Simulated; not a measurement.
# Rb2Al2F8, r2SCAN: a self-consistent calculation at fixed positions

Program: an electronic-structure code (development build), plane waves with its own PAW datasets. The cell matches entry 1000455 of the Crystallography Open Database, at 0.997 times its volume per atom.

## Input

Lengths are in Å, energies in eV and positions fractional. Keys for the starting density, mixing and convergence are left out.

```yaml
crystal:
  lattice:
    - [5.11697533, 0.0, 0.0]
    - [0.0, 5.11697533, 0.0]
    - [0.0, 0.0, 6.27448036]
  atoms:
    - { symbol: Rb, position: [0.0, 0.5, 0.5] }
    - { symbol: Rb, position: [0.5, 0.0, 0.5] }
    - { symbol: Al, position: [0.0, 0.0, 0.0] }
    - { symbol: Al, position: [0.5, 0.5, 0.0] }
    - { symbol: F, position: [0.2841, 0.2159, 0.0] }
    - { symbol: F, position: [0.7841, 0.2841, 0.0] }
    - { symbol: F, position: [0.7159, 0.7841, 0.0] }
    - { symbol: F, position: [0.2159, 0.7159, 0.0] }
    - { symbol: F, position: [0.0, 0.0, 0.2776] }
    - { symbol: F, position: [0.5, 0.5, 0.7224] }
    - { symbol: F, position: [0.0, 0.0, 0.7224] }
    - { symbol: F, position: [0.5, 0.5, 0.2776] }
kpoints:
  mp_grid: { grid: [4, 4, 3], shift: [0.5, 0.5, 0.0] }
magnetization:
  spin_polarized: false
scf:
  occupations: { method: fermi_dirac }
  lower_state_search: "off"
hamiltonian:
  pseudopotentials: { kind: paw }
  xc: r2scan
basis:
  ecutwfc: 500
```

## Result

- Free energy: -14135.4651 eV per cell, -1177.9554 eV per atom (its zero depends on the PAW datasets)
- Energy extrapolated to zero smearing: -14135.4651 eV per cell
- Valence electrons: 80
- k-points at the start of the run: 6
- Spin: not polarised

Electrons near each atom are the smooth valence density's integral over a sphere (radii in Å: Rb 1.40, Al 1.40, F 0.96). The spheres may overlap, only waves up to 11 Å⁻¹ are summed, and the values aren't ionic charges.

| Atom | Electrons |
|---|---|
| Rb 1 | 7.46 |
| Rb 2 | 7.46 |
| Al 3 | 4.86 |
| Al 4 | 4.86 |
| F 5 | 6.85 |
| F 6 | 6.85 |
| F 7 | 6.85 |
| F 8 | 6.85 |
| F 9 | 6.81 |
| F 10 | 6.81 |
| F 11 | 6.81 |
| F 12 | 6.81 |

Long-wave Fourier components of the smooth valence density, as its integral over the cell times exp(-iG·r), in electrons:

| h k l | d, Å | Re | Im |
|---|---|---|---|
| 0 0 1 | 6.274 | 11.4 | 0.00 |
| 1 1 0 | 3.618 | 14.3 | 0.00 |
| 1 -1 0 | 3.618 | 14.3 | 0.00 |
| 0 0 2 | 3.137 | 10.9 | 0.00 |
| 1 1 1 | 3.134 | 4.76 | 0.00 |
| 1 1 -1 | 3.134 | 4.76 | 0.00 |
| 1 -1 1 | 3.134 | 4.76 | 0.00 |
| 1 -1 -1 | 3.134 | 4.76 | 0.00 |
| 0 2 0 | 2.558 | 8.76 | 0.00 |
| 2 0 0 | 2.558 | 8.76 | 0.00 |
| 1 1 2 | 2.370 | -24.4 | 0.00 |
| 1 1 -2 | 2.370 | -24.4 | 0.00 |
| 1 -1 2 | 2.370 | -24.4 | 0.00 |
| 1 -1 -2 | 2.370 | -24.4 | 0.00 |

This state isn't known to be the ground state.
